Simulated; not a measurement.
# KRh2P2, a composed functional: a self-consistent calculation at fixed positions

Program: an electronic-structure code (development build), plane waves with its own PAW datasets. The cell is strained, with displaced atoms. It was generated, and needn't be a real material.

## Input

Lengths are in Å, energies in eV and positions fractional. Keys for the starting density, mixing and convergence are left out.

```yaml
crystal:
  lattice:
    - [0.039084, 3.860958, -0.126509]
    - [3.710038, 0.039084, 0.058538]
    - [1.776702, 2.16151, -6.580585]
  atoms:
    - { symbol: K, position: [0.980587, 0.002664, 0.990845] }
    - { symbol: Rh, position: [0.735792, 0.232371, 0.483953] }
    - { symbol: Rh, position: [0.242737, 0.788687, 0.520322] }
    - { symbol: P, position: [0.359952, 0.379014, 0.289379] }
    - { symbol: P, position: [0.64494, 0.655996, 0.718418] }
kpoints:
  mp_grid: { grid: [5, 5, 3], shift: [0.5, 0.5, 0.0] }
magnetization:
  spin_polarized: false
scf:
  occupations: { method: fermi_dirac }
  lower_state_search: "off"
hamiltonian:
  pseudopotentials: { kind: paw }
  xc: { exchange: r2scan, correlation: pbe }
basis:
  ecutwfc: 500
```

## Result

- Free energy: -15893.4819 eV per cell, -3178.6964 eV per atom (its zero depends on the PAW datasets)
- Energy extrapolated to zero smearing: -15893.4562 eV per cell
- Valence electrons: 53
- k-points at the start of the run: 38
- Spin: not polarised

Electrons near each atom are the smooth valence density's integral over a sphere (radii in Å: K 1.40, Rh 1.40, P 1.39). The spheres may overlap, only waves up to 11 Å⁻¹ are summed, and the values aren't ionic charges.

| Atom | Electrons |
|---|---|
| K 1 | 7.89 |
| Rh 2 | 16.71 |
| Rh 3 | 16.72 |
| P 4 | 4.91 |
| P 5 | 4.92 |

Long-wave Fourier components of the smooth valence density, as its integral over the cell times exp(-iG·r), in electrons:

| h k l | d, Å | Re | Im |
|---|---|---|---|
| 0 0 1 | 6.534 | -24.5 | 0.90 |
| 1 0 1 | 3.764 | 6.04 | 1.38 |
| 1 0 0 | 3.633 | 2.15 | 0.73 |
| 0 1 0 | 3.597 | 6.94 | -0.03 |
| 0 1 1 | 3.538 | -4.09 | 1.18 |
| 0 0 2 | 3.267 | 23.7 | 0.21 |
| 1 0 2 | 2.985 | 2.68 | 0.76 |
| 0 1 -1 | 2.869 | 6.27 | -0.52 |
| 1 0 -1 | 2.797 | 5.43 | 0.18 |
| 0 1 2 | 2.780 | 15.1 | -0.69 |
| 1 1 1 | 2.702 | -11.3 | 0.52 |
| 1 -1 0 | 2.643 | -11.7 | -1.66 |
| 1 1 2 | 2.517 | 20.1 | 0.60 |
| 1 -1 1 | 2.510 | 21.6 | 2.96 |

This state isn't known to be the ground state.
